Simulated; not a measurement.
# O2LiCr, PBE: a self-consistent calculation at fixed positions

Program: an electronic-structure code (development build), plane waves with its own PAW datasets. The cell is disordered. It was generated, and needn't be a real material.

## Input

Lengths are in Å, energies in eV and positions fractional. Keys for the starting density, mixing and convergence are left out.

```yaml
crystal:
  lattice:
    - [3.523916, 0.273313, -0.020343]
    - [-0.493261, 3.361385, 0.368613]
    - [-0.880047, -0.506942, 3.160989]
  atoms:
    - { symbol: O, position: [0.70027, 0.892289, 0.025202] }
    - { symbol: O, position: [0.441277, 0.649337, 0.640996] }
    - { symbol: Li, position: [0.64392, 0.165284, 0.493322] }
    - { symbol: Cr, position: [0.122221, 0.523423, 0.048425] }
kpoints:
  mp_grid: { grid: [5, 5, 6], shift: [0.0, 0.5, 0.5] }
magnetization:
  spin_polarized: false
scf:
  occupations: { method: fermi_dirac }
  lower_state_search: "off"
hamiltonian:
  pseudopotentials: { kind: paw }
  xc: pbe
basis:
  ecutwfc: 420
```

## Result

- Free energy: -4712.4066 eV per cell, -1178.1017 eV per atom (its zero depends on the PAW datasets)
- Energy extrapolated to zero smearing: -4712.3211 eV per cell
- Valence electrons: 29
- k-points at the start of the run: 75
- Spin: not polarised

Electrons near each atom are the smooth valence density's integral over a sphere (radii in Å: O 0.95, Li 1.40, Cr 1.40). The spheres may overlap, only waves up to 11 Å⁻¹ are summed, and the values aren't ionic charges.

| Atom | Electrons |
|---|---|
| O 1 | 5.68 |
| O 2 | 5.72 |
| Li 3 | 4.05 |
| Cr 4 | 13.52 |

Long-wave Fourier components of the smooth valence density, as the integral over the cell of the density times exp(-iG·r), in electrons:

| h k l | d, Å | Re | Im |
|---|---|---|---|
| 0 1 0 | 3.408 | -8.03 | 6.44 |
| 1 0 0 | 3.382 | 0.25 | -2.67 |
| 0 0 1 | 3.184 | 8.83 | -0.26 |
| 1 0 -1 | 2.737 | 8.40 | 2.17 |
| 1 -1 0 | 2.495 | -6.03 | 11.8 |
| 0 1 -1 | 2.362 | -2.51 | 2.76 |
| 1 1 0 | 2.316 | -4.02 | 7.77 |
| 0 1 1 | 2.293 | -5.38 | 2.93 |
| 1 -1 -1 | 2.171 | -2.89 | 2.93 |
| 1 1 -1 | 2.099 | -12.2 | 2.93 |
| 1 0 1 | 2.047 | 6.60 | -5.52 |
| 1 -1 1 | 1.807 | -3.21 | 6.06 |
| 1 1 1 | 1.708 | -4.44 | 8.00 |
| 2 0 -1 | 1.707 | 0.74 | -7.85 |

This state isn't known to be the ground state. Spin polarisation was switched off, and a magnetic state may lie much lower.
